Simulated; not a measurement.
# Pr2S4Rb2, PBE +U: a self-consistent calculation at fixed positions

Program: an electronic-structure code (development build), plane waves with its own PAW datasets. The cell is strained, with displaced atoms. It was generated, and needn't be a real material.

## Input

Lengths are in Å, energies in eV and positions fractional. Keys for the starting density, mixing and convergence are left out.

```yaml
crystal:
  lattice:
    - [6.421575, 3.719078, 0.064095]
    - [-2.148563, 3.733001, -0.015029]
    - [2.21206, 1.249615, 7.752728]
  atoms:
    - { symbol: Pr, position: [0.018229, 0.526224, 0.525358], spin: 2.0 }
    - { symbol: Pr, position: [0.496891, 0.958565, 0.477713], spin: 2.0 }
    - { symbol: S, position: [0.247013, 0.481012, 0.679631], spin: 0.0 }
    - { symbol: S, position: [0.758363, 0.95449, 0.724266], spin: 0.0 }
    - { symbol: S, position: [0.250254, 0.983983, 0.311661], spin: 0.0 }
    - { symbol: S, position: [0.706871, 0.49518, 0.344541], spin: 0.0 }
    - { symbol: Rb, position: [0.000839, 0.954904, 0.996537], spin: 0.0 }
    - { symbol: Rb, position: [0.462156, 0.533806, 0.033513], spin: 0.0 }
kpoints:
  mp_grid: { grid: [3, 4, 3], shift: [0.0, 0.5, 0.5] }
magnetization:
  spin_polarized: true
scf:
  occupations: { method: fermi_dirac, width: 0.1056 }
hamiltonian:
  pseudopotentials: { kind: paw }
  xc: pbe
  hubbard:
    projectors: all-electron-ortho-atomic
    sites: [{ species: Pr, l: f, u_eff: 3.41 }]
basis:
  ecutwfc: 420
```

## Result

- Free energy: -24024.3592 eV per cell, -3003.0449 eV per atom (its zero depends on the PAW datasets)
- Energy extrapolated to zero smearing: -24024.3592 eV per cell
- Valence electrons: 68
- k-points at the start of the run: 18
- Spin: collinear
- Total spin moment of the cell: about 4.0 μB

Electrons near each atom are the smooth valence density's integral over a sphere (radii in Å: Pr 1.40, S 1.32, Rb 1.40). The spheres may overlap, only waves up to 11 Å⁻¹ are summed, and the values aren't ionic charges. The spin moments are the program's own, from other spheres that don't overlap.

| Atom | Electrons | Spin moment, μB |
|---|---|---|
| Pr 1 | 10.45 | 1.92 |
| Pr 2 | 10.45 | 1.94 |
| S 3 | 5.48 | -0.02 |
| S 4 | 5.28 | -0.02 |
| S 5 | 5.43 | -0.02 |
| S 6 | 5.42 | -0.02 |
| Rb 7 | 7.46 | 0.00 |
| Rb 8 | 7.48 | 0.00 |

Long-wave Fourier components of the smooth valence density, as its integral over the cell times exp(-iG·r), in electrons:

| h k l | d, Å | Re | Im |
|---|---|---|---|
| 0 0 1 | 7.730 | -15.0 | -0.42 |
| 1 0 0 | 7.032 | -0.95 | -3.35 |
| 1 0 1 | 6.300 | -0.23 | 6.46 |
| 1 0 -1 | 4.531 | 2.10 | -5.05 |
| 0 1 0 | 4.307 | -0.44 | 7.42 |
| 1 0 2 | 3.964 | -2.74 | -5.31 |
| 0 0 2 | 3.865 | 14.4 | -0.17 |
| 0 1 -1 | 3.774 | 1.96 | 0.57 |
| 0 1 1 | 3.751 | 1.75 | -1.68 |
| 1 1 0 | 3.681 | -3.31 | 1.62 |
| 2 0 1 | 3.673 | 0.22 | 3.03 |
| 1 -1 0 | 3.665 | -2.18 | 1.99 |
| 1 -1 1 | 3.558 | 10.4 | 0.69 |
| 1 1 1 | 3.553 | 9.49 | -0.84 |

This state isn't known to be the ground state. An open f shell has many self-consistent states, and a run often ends in a higher one.
